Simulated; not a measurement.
# Ag2Cd4Ga2S8, PBE: a self-consistent calculation at fixed positions

Program: an electronic-structure code (development build), plane waves with its own PAW datasets. The cell is a slab in vacuum. It was generated, and needn't be a real material.

## Input

Lengths are in Å, energies in eV and positions fractional. Keys for the starting density, mixing and convergence are left out.

```yaml
crystal:
  lattice:
    - [10.360063, 0.0, 0.0]
    - [0.116059, 6.81534, 0.0]
    - [0.0, 0.0, 22.56321635]
  atoms:
    - { symbol: Ag, position: [0.36656, 0.325112, 0.59462144] }
    - { symbol: Ag, position: [0.868909, 0.640943, 0.59724056] }
    - { symbol: Cd, position: [0.532262, 0.867231, 0.54224759] }
    - { symbol: Cd, position: [0.318901, 0.164557, 0.42656176] }
    - { symbol: Cd, position: [0.796308, 0.829734, 0.43046859] }
    - { symbol: Cd, position: [0.002916, 0.20085, 0.53291785] }
    - { symbol: Ga, position: [0.670596, 0.307228, 0.47604626] }
    - { symbol: Ga, position: [0.181951, 0.654902, 0.47650914] }
    - { symbol: S, position: [0.471527, 0.113481, 0.50930512] }
    - { symbol: S, position: [0.273809, 0.880412, 0.40438077] }
    - { symbol: S, position: [0.754542, 0.157383, 0.40275944] }
    - { symbol: S, position: [0.983522, 0.817464, 0.50524132] }
    - { symbol: S, position: [0.301208, 0.652058, 0.56939353] }
    - { symbol: S, position: [0.801603, 0.306724, 0.55335071] }
    - { symbol: S, position: [0.605315, 0.579842, 0.45457437] }
    - { symbol: S, position: [0.095186, 0.331982, 0.45348179] }
kpoints:
  mp_grid: { grid: [2, 3, 1], shift: [0.0, 0.5, 0.0] }
magnetization:
  spin_polarized: false
scf:
  occupations: { method: fermi_dirac }
hamiltonian:
  pseudopotentials: { kind: paw }
  xc: pbe
basis:
  ecutwfc: 420
efield:
  axis: 3
  dipole_correction: true
```

## Result

- Free energy: -62978.9239 eV per cell, -3936.1827 eV per atom (its zero depends on the PAW datasets)
- Energy extrapolated to zero smearing: -62978.9101 eV per cell
- Valence electrons: 192
- k-points at the start of the run: 4
- Spin: not polarised

Electrons near each atom are the smooth valence density's integral over a sphere (radii in Å: Ag 1.40, Cd 1.40, Ga 1.40, S 1.32). The spheres may overlap, only waves up to 11 Å⁻¹ are summed, and the values aren't ionic charges.

| Atom | Electrons |
|---|---|
| Ag 1 | 17.94 |
| Ag 2 | 17.84 |
| Cd 3 | 19.10 |
| Cd 4 | 19.01 |
| Cd 5 | 18.70 |
| Cd 6 | 18.99 |
| Ga 7 | 12.72 |
| Ga 8 | 11.89 |
| S 9 | 5.97 |
| S 10 | 5.55 |
| S 11 | 5.43 |
| S 12 | 5.27 |
| S 13 | 5.24 |
| S 14 | 5.50 |
| S 15 | 5.43 |
| S 16 | 5.37 |

Long-wave Fourier components of the smooth valence density, as the integral over the cell of the density times exp(-iG·r), in electrons:

| h k l | d, Å | Re | Im |
|---|---|---|---|
| 0 0 1 | 22.563 | -175 | 4.34 |
| 0 0 2 | 11.282 | 128 | -6.25 |
| 1 0 0 | 10.359 | -3.14 | 3.77 |
| 1 0 1 | 9.414 | 2.21 | -3.13 |
| 1 0 -1 | 9.414 | 2.79 | -4.45 |
| 1 0 2 | 7.630 | -0.22 | 2.93 |
| 1 0 -2 | 7.630 | -1.24 | 4.73 |
| 0 0 3 | 7.521 | -68.6 | 4.53 |
| 0 1 0 | 6.815 | 6.89 | -8.89 |
| 0 1 1 | 6.524 | -8.07 | -7.51 |
| 0 1 -1 | 6.524 | -6.78 | 24.3 |
| 1 0 3 | 6.086 | -2.37 | -3.21 |
| 1 0 -3 | 6.086 | -1.12 | -4.31 |
| 0 1 2 | 5.833 | 9.29 | 17.5 |

This state isn't known to be the ground state.
